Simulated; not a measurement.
# Hg2Ce2Cs2Se6, PBE: a self-consistent calculation at fixed positions

Program: an electronic-structure code (development build), plane waves with its own PAW datasets. The cell is strained, with displaced atoms. It was generated, and needn't be a real material.

## Input

Lengths are in Å, energies in eV and positions fractional. Keys for the starting density, mixing and convergence are left out.

```yaml
crystal:
  lattice:
    - [4.356634, 0.011179, 0.006693]
    - [2.158161, -7.90318, -0.028694]
    - [-0.017325, -0.045997, -11.215066]
  atoms:
    - { symbol: Hg, position: [0.449114, 0.082911, 0.75243] }
    - { symbol: Hg, position: [0.554485, 0.905842, 0.253245] }
    - { symbol: Ce, position: [0.993514, 0.008439, 0.998206] }
    - { symbol: Ce, position: [0.001895, 0.000836, 0.501516] }
    - { symbol: Cs, position: [0.774132, 0.504274, 0.75215] }
    - { symbol: Cs, position: [0.265198, 0.47806, 0.249626] }
    - { symbol: Se, position: [0.389056, 0.25451, 0.953298] }
    - { symbol: Se, position: [0.609527, 0.755848, 0.453415] }
    - { symbol: Se, position: [0.638097, 0.759498, 0.042644] }
    - { symbol: Se, position: [0.370408, 0.255567, 0.550696] }
    - { symbol: Se, position: [0.050117, 0.870276, 0.753872] }
    - { symbol: Se, position: [0.944766, 0.121957, 0.245271] }
kpoints:
  mp_grid: { grid: [4, 3, 2], shift: [0.5, 0.0, 0.5] }
magnetization:
  spin_polarized: false
scf:
  occupations: { method: fermi_dirac }
  lower_state_search: "off"
hamiltonian:
  pseudopotentials: { kind: paw }
  xc: pbe
basis:
  ecutwfc: 420
```

## Result

- Free energy: -84948.5548 eV per cell, -7079.0462 eV per atom (its zero depends on the PAW datasets)
- Energy extrapolated to zero smearing: -84948.2240 eV per cell
- Valence electrons: 178
- k-points at the start of the run: 12
- Spin: not polarised

Electrons near each atom are the smooth valence density's integral over a sphere (radii in Å: Hg 1.40, Ce 1.40, Cs 1.40, Se 1.40). The spheres may overlap, only waves up to 11 Å⁻¹ are summed, and the values aren't ionic charges.

| Atom | Electrons |
|---|---|
| Hg 1 | 18.63 |
| Hg 2 | 18.64 |
| Ce 3 | 9.30 |
| Ce 4 | 9.28 |
| Cs 5 | 6.70 |
| Cs 6 | 6.69 |
| Se 7 | 15.05 |
| Se 8 | 15.08 |
| Se 9 | 15.04 |
| Se 10 | 15.04 |
| Se 11 | 15.05 |
| Se 12 | 15.07 |

Long-wave Fourier components of the smooth valence density, as its integral over the cell times exp(-iG·r), in electrons:

| h k l | d, Å | Re | Im |
|---|---|---|---|
| 0 0 1 | 11.215 | 1.11 | 1.00 |
| 0 1 0 | 7.909 | 58.6 | 0.18 |
| 0 1 1 | 6.488 | 14.6 | -1.23 |
| 0 1 -1 | 6.439 | -13.0 | -0.44 |
| 0 0 2 | 5.607 | -10.3 | 1.24 |
| 0 1 2 | 4.592 | -22.1 | 0.16 |
| 0 1 -2 | 4.557 | -17.6 | -1.19 |
| 1 0 0 | 4.206 | -27.7 | 1.27 |
| 1 1 0 | 4.195 | -30.1 | 2.02 |
| 0 2 0 | 3.954 | -15.4 | 5.20 |
| 1 0 -1 | 3.945 | -17.8 | 2.12 |
| 1 0 1 | 3.931 | 20.1 | 3.59 |
| 1 1 -1 | 3.930 | 19.2 | 3.88 |
| 1 1 1 | 3.928 | -19.4 | 1.76 |

This state isn't known to be the ground state.
